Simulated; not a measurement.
# Er2Cl2O4H4, r2SCAN: a self-consistent calculation at fixed positions

Program: an electronic-structure code (development build), plane waves with its own PAW datasets. The cell is strained, with displaced atoms. It was generated, and needn't be a real material.

## Input

Lengths are in Å, energies in eV and positions fractional. Keys for the starting density, mixing and convergence are left out.

```yaml
crystal:
  lattice:
    - [6.238993, -0.13083, 0.159415]
    - [-0.075669, 3.761461, -0.066867]
    - [-1.693088, -0.078846, 6.619785]
  atoms:
    - { symbol: Er, position: [0.29486, 0.23833, 0.108268] }
    - { symbol: Er, position: [0.711923, 0.756434, 0.880249] }
    - { symbol: Cl, position: [0.230565, 0.777458, 0.428449] }
    - { symbol: Cl, position: [0.783656, 0.237925, 0.573673] }
    - { symbol: O, position: [0.100093, 0.769761, 0.917791] }
    - { symbol: O, position: [0.910503, 0.260155, 0.09866] }
    - { symbol: H, position: [0.13256, 0.769867, 0.753173] }
    - { symbol: H, position: [0.874223, 0.274056, 0.220979] }
    - { symbol: O, position: [0.545753, 0.722435, 0.161747] }
    - { symbol: O, position: [0.454121, 0.259755, 0.841215] }
    - { symbol: H, position: [0.65706, 0.755746, 0.306016] }
    - { symbol: H, position: [0.359822, 0.24175, 0.706182] }
kpoints:
  mp_grid: { grid: [3, 5, 3], shift: [0.5, 0.0, 0.5] }
magnetization:
  spin_polarized: false
scf:
  occupations: { method: fermi_dirac, width: 0.0142 }
  lower_state_search: standard
hamiltonian:
  pseudopotentials: { kind: paw }
  xc: r2scan
basis:
  ecutwfc: 500
```

## Result

- Free energy: -28710.9594 eV per cell, -2392.5799 eV per atom (its zero depends on the PAW datasets)
- Energy extrapolated to zero smearing: -28710.9364 eV per cell
- Valence electrons: 86
- k-points at the start of the run: 23
- Spin: not polarised

Electrons near each atom are the smooth valence density's integral over a sphere (radii in Å: Er 1.40, Cl 1.28, O 0.95, H 0.66). The spheres may overlap, only waves up to 11 Å⁻¹ are summed, and the values aren't ionic charges.

| Atom | Electrons |
|---|---|
| Er 1 | 19.80 |
| Er 2 | 19.72 |
| Cl 3 | 6.21 |
| Cl 4 | 6.22 |
| O 5 | 5.70 |
| O 6 | 5.90 |
| H 7 | 0.64 |
| H 8 | 1.20 |
| O 9 | 5.78 |
| O 10 | 5.88 |
| H 11 | 0.80 |
| H 12 | 1.02 |

Long-wave Fourier components of the smooth valence density, as the integral over the cell of the density times exp(-iG·r), in electrons:

| h k l | d, Å | Re | Im |
|---|---|---|---|
| 0 0 1 | 6.658 | 34.0 | 0.59 |
| 1 0 0 | 6.079 | -9.16 | -0.17 |
| 1 0 -1 | 5.093 | 13.6 | -0.89 |
| 1 0 1 | 4.059 | -23.9 | -1.04 |
| 0 1 0 | 3.757 | 2.15 | -0.20 |
| 0 0 2 | 3.329 | 7.20 | -0.23 |
| 0 1 -1 | 3.321 | 13.7 | -1.35 |
| 1 -1 0 | 3.267 | 19.9 | -1.76 |
| 1 0 -2 | 3.241 | 22.3 | -2.28 |
| 0 1 1 | 3.226 | -13.4 | -0.07 |
| 1 1 0 | 3.130 | -17.8 | -1.46 |
| 1 -1 -1 | 3.044 | 18.8 | -2.61 |
| 2 0 0 | 3.039 | -21.2 | 1.56 |
| 2 0 -1 | 3.033 | -14.8 | 1.89 |

This state isn't known to be the ground state. Spin polarisation was switched off, and a magnetic state may lie much lower.
